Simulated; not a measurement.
# PbSbSc3, PBE with spin-orbit coupling: a self-consistent calculation at fixed positions

Program: an electronic-structure code (development build), plane waves with its own PAW datasets. The cell is a known structure type with other elements put in, at an estimated volume. It was generated, and needn't be a real material.

## Input

Lengths are in Å, energies in eV and positions fractional. Keys for the starting density, mixing and convergence are left out.

```yaml
crystal:
  lattice:
    - [4.936346, 0.0, 0.0]
    - [0.0, 4.936346, 0.0]
    - [0.0, 0.0, 4.936346]
  atoms:
    - { symbol: Pb, position: [0.0, 0.0, 0.0] }
    - { symbol: Sb, position: [0.5, 0.5, 0.5] }
    - { symbol: Sc, position: [0.0, 0.5, 0.5] }
    - { symbol: Sc, position: [0.5, 0.0, 0.5] }
    - { symbol: Sc, position: [0.5, 0.5, 0.0] }
kpoints:
  mp_grid: { grid: [4, 4, 4], shift: [0.0, 0.0, 0.0] }
magnetization:
  noncollinear: true
  spin_orbit: true
scf:
  occupations: { method: fermi_dirac, width: 0.0149 }
hamiltonian:
  pseudopotentials: { kind: paw_fr }
  xc: pbe
basis:
  ecutwfc: 420
```

## Result

- Free energy: -24838.4849 eV per cell, -4967.6970 eV per atom (its zero depends on the PAW datasets)
- Energy extrapolated to zero smearing: -24838.4803 eV per cell
- Valence electrons: 62
- k-points at the start of the run: 10
- Spin: spinor wavefunctions, with every site's spin moment under 0.01 μB

Electrons near each atom are the smooth valence density's integral over a sphere (radii in Å: Pb 1.40, Sb 1.40, Sc 1.40). The spheres may overlap, only waves up to 11 Å⁻¹ are summed, and the values aren't ionic charges.

| Atom | Electrons |
|---|---|
| Pb 1 | 12.06 |
| Sb 2 | 14.03 |
| Sc 3 | 9.79 |
| Sc 4 | 9.79 |
| Sc 5 | 9.79 |

Long-wave Fourier components of the smooth valence density, as its integral over the cell times exp(-iG·r), in electrons:

| h k l | d, Å | Re | Im |
|---|---|---|---|
| 0 0 1 | 4.936 | -9.91 | 0.00 |
| 0 1 0 | 4.936 | -9.91 | 0.00 |
| 1 0 0 | 4.936 | -9.91 | 0.00 |
| 0 1 1 | 3.490 | 11.7 | 0.00 |
| 0 1 -1 | 3.490 | 11.7 | 0.00 |
| 1 0 1 | 3.490 | 11.7 | 0.00 |
| 1 0 -1 | 3.490 | 11.7 | 0.00 |
| 1 1 0 | 3.490 | 11.7 | 0.00 |
| 1 -1 0 | 3.490 | 11.7 | 0.00 |
| 1 1 1 | 2.850 | 16.7 | 0.00 |
| 1 1 -1 | 2.850 | 16.7 | 0.00 |
| 1 -1 1 | 2.850 | 16.7 | 0.00 |
| 1 -1 -1 | 2.850 | 16.7 | 0.00 |
| 0 0 2 | 2.468 | 29.1 | 0.00 |

A later search on this cell and these settings reached a state 1.4 meV per atom lower, so the state above isn't the ground state.
